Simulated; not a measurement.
# Au4Yb4Sb4, a composed functional: a self-consistent calculation at fixed positions

Program: an electronic-structure code (development build), plane waves with its own PAW datasets. The cell is strained, with displaced atoms. It was generated, and needn't be a real material.

## Input

Lengths are in Å, energies in eV and positions fractional. Keys for the starting density, mixing and convergence are left out.

```yaml
crystal:
  lattice:
    - [6.73672, 4.339688, 0.101648]
    - [-2.118577, 4.119725, -0.005694]
    - [0.089451, 0.040686, 7.74623]
  atoms:
    - { symbol: Au, position: [0.183163, 0.476084, 0.038839] }
    - { symbol: Au, position: [0.675236, 0.01976, 0.043625] }
    - { symbol: Au, position: [0.337028, 0.989506, 0.540803] }
    - { symbol: Au, position: [0.83683, 0.485313, 0.537347] }
    - { symbol: Yb, position: [0.984848, 0.997194, 0.243665] }
    - { symbol: Yb, position: [0.504851, 0.501832, 0.258217] }
    - { symbol: Yb, position: [0.007613, 0.98736, 0.75448] }
    - { symbol: Yb, position: [0.507782, 0.491881, 0.75476] }
    - { symbol: Sb, position: [0.17234, 0.49357, 0.467845] }
    - { symbol: Sb, position: [0.67663, 0.011564, 0.46504] }
    - { symbol: Sb, position: [0.345834, 0.986541, 0.975338] }
    - { symbol: Sb, position: [0.839099, 0.478968, 0.95988] }
kpoints:
  mp_grid: { grid: [3, 4, 3], shift: [0.0, 0.5, 0.5] }
magnetization:
  spin_polarized: false
scf:
  occupations: { method: fermi_dirac, width: 0.0932 }
  lower_state_search: "off"
hamiltonian:
  pseudopotentials: { kind: paw }
  xc: { exchange: pbe, correlation: pbe }
basis:
  ecutwfc: 420
```

## Result

- Free energy: -133724.0056 eV per cell, -11143.6671 eV per atom (its zero depends on the PAW datasets)
- Energy extrapolated to zero smearing: -133723.9150 eV per cell
- Valence electrons: 232
- k-points at the start of the run: 18
- Spin: not polarised

Electrons near each atom are the smooth valence density's integral over a sphere (radii in Å: Au 1.40, Yb 1.40, Sb 1.40). The spheres may overlap, only waves up to 11 Å⁻¹ are summed, and the values aren't ionic charges.

| Atom | Electrons |
|---|---|
| Au 1 | 17.95 |
| Au 2 | 17.98 |
| Au 3 | 17.94 |
| Au 4 | 17.96 |
| Yb 5 | 22.07 |
| Yb 6 | 22.07 |
| Yb 7 | 22.06 |
| Yb 8 | 22.06 |
| Sb 9 | 13.25 |
| Sb 10 | 13.29 |
| Sb 11 | 13.30 |
| Sb 12 | 13.27 |

Long-wave Fourier components of the smooth valence density, as the integral over the cell of the density times exp(-iG·r), in electrons:

| h k l | d, Å | Re | Im |
|---|---|---|---|
| 1 0 0 | 7.974 | -1.06 | 2.95 |
| 0 0 1 | 7.744 | 0.92 | -0.63 |
| 1 0 1 | 5.628 | 2.74 | 0.38 |
| 1 0 -1 | 5.486 | -2.10 | -1.40 |
| 0 1 0 | 4.611 | 0.08 | -5.34 |
| 1 1 0 | 4.171 | 30.8 | 2.08 |
| 2 0 0 | 3.987 | 22.6 | 4.29 |
| 0 1 -1 | 3.969 | 2.95 | -1.33 |
| 0 1 1 | 3.954 | 1.02 | -4.03 |
| 0 0 2 | 3.872 | 13.6 | -7.44 |
| 1 -1 0 | 3.833 | 22.6 | 1.63 |
| 1 1 1 | 3.687 | 21.5 | 11.5 |
| 1 1 -1 | 3.658 | -19.6 | 11.0 |
| 2 0 1 | 3.582 | -12.4 | -6.43 |

This state isn't known to be the ground state.
